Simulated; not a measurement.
# Mo4N2, r2SCAN +U with spin-orbit coupling: a self-consistent calculation at fixed positions

Program: an electronic-structure code (development build), plane waves with its own PAW datasets. The cell is strained, with displaced atoms. It was generated, and needn't be a real material.

## Input

Lengths are in Å, energies in eV and positions fractional. Keys for the starting density, mixing and convergence are left out.

```yaml
crystal:
  lattice:
    - [-0.017405, 4.041983, 0.029276]
    - [4.05423, -0.017405, -0.015371]
    - [2.033052, 1.984407, -3.866659]
  atoms:
    - { symbol: Mo, position: [0.249843, 0.251589, 0.502328], spin: 2, spin_axis: [-0.00431, 0.99996, 0.00724] }
    - { symbol: Mo, position: [0.014165, 0.512335, 0.970987], spin: 2, spin_axis: [-0.00431, 0.99996, 0.00724] }
    - { symbol: Mo, position: [0.492511, 0.978913, 0.032539], spin: 2, spin_axis: [-0.00431, 0.99996, 0.00724] }
    - { symbol: Mo, position: [0.743478, 0.747419, 0.513425], spin: 2, spin_axis: [-0.00431, 0.99996, 0.00724] }
    - { symbol: "N", position: [0.976779, 0.010189, 0.012843] }
    - { symbol: "N", position: [0.743493, 0.227882, 0.507441] }
kpoints:
  mp_grid: { grid: [5, 5, 5], shift: [0.0, 0.0, 0.5] }
magnetization:
  noncollinear: true
  spin_orbit: true
scf:
  occupations: { method: fermi_dirac, width: 0.025 }
hamiltonian:
  pseudopotentials: { kind: paw_fr }
  xc: r2scan
  hubbard:
    projectors: all-electron-ortho-atomic
    sites: [{ species: Mo, l: d, u: 3.64, j: 0.92 }]
basis:
  ecutwfc: 500
```

## Result

- Free energy: -20603.9377 eV per cell, -3433.9896 eV per atom (its zero depends on the PAW datasets)
- Energy extrapolated to zero smearing: -20603.9358 eV per cell
- Valence electrons: 66
- k-points at the start of the run: 125
- Spin: spinor wavefunctions
- Total spin moment of the cell: about (0.0, 0.3, 0.0) μB

Electrons near each atom are the smooth valence density's integral over a sphere (radii in Å: Mo 1.40, N 1.02). The spheres may overlap, only waves up to 11 Å⁻¹ are summed, and the values aren't ionic charges. The spin moments are the program's own, under a smooth weight round each atom that overlaps its neighbours', so an atom can show some of a neighbour's spin and they needn't add up to the total.

| Atom | Electrons | Spin moment (x, y, z), μB |
|---|---|---|
| Mo 1 | 13.55 | 0.00, 0.68, 0.01 |
| Mo 2 | 13.47 | 0.00, -0.52, -0.01 |
| Mo 3 | 13.54 | 0.00, -0.45, 0.00 |
| Mo 4 | 13.64 | 0.00, 0.54, 0.00 |
| N 5 | 5.58 | 0.00, 0.04, 0.00 |
| N 6 | 5.47 | 0.00, 0.06, 0.00 |

Eigenvalues of the Hubbard occupation matrices (spin and orbital together):

- Mo 1 4d: 0.28 0.39 0.39 0.44 0.48 0.49 0.58 0.58 0.73 0.78
- Mo 2 4d: 0.36 0.36 0.39 0.46 0.47 0.52 0.57 0.57 0.73 0.75
- Mo 3 4d: 0.34 0.37 0.38 0.46 0.49 0.54 0.55 0.57 0.73 0.75
- Mo 4 4d: 0.28 0.39 0.40 0.45 0.48 0.51 0.55 0.58 0.73 0.75

Long-wave Fourier components of the smooth valence density, as its integral over the cell times exp(-iG·r), in electrons:

| h k l | d, Å | Re | Im |
|---|---|---|---|
| 0 0 1 | 3.873 | -0.34 | 0.62 |
| 1 0 0 | 3.604 | 3.09 | 2.98 |
| 0 1 1 | 3.603 | 2.92 | 1.51 |
| 0 1 0 | 3.581 | 3.90 | -1.95 |
| 1 0 1 | 3.562 | 3.44 | -1.11 |
| 1 -1 0 | 2.874 | -0.03 | 2.02 |
| 1 1 1 | 2.850 | 0.03 | -0.74 |
| 1 -1 -1 | 2.326 | -17.0 | 0.31 |
| 1 1 0 | 2.301 | -16.7 | 0.38 |
| 1 -1 1 | 2.291 | -16.4 | 0.95 |
| 1 1 2 | 2.290 | -16.4 | 1.02 |
| 1 0 -1 | 2.190 | 3.02 | -4.39 |
| 0 1 2 | 2.185 | 3.01 | -5.81 |
| 0 1 -1 | 2.171 | 2.23 | 5.30 |

This state isn't known to be the ground state.
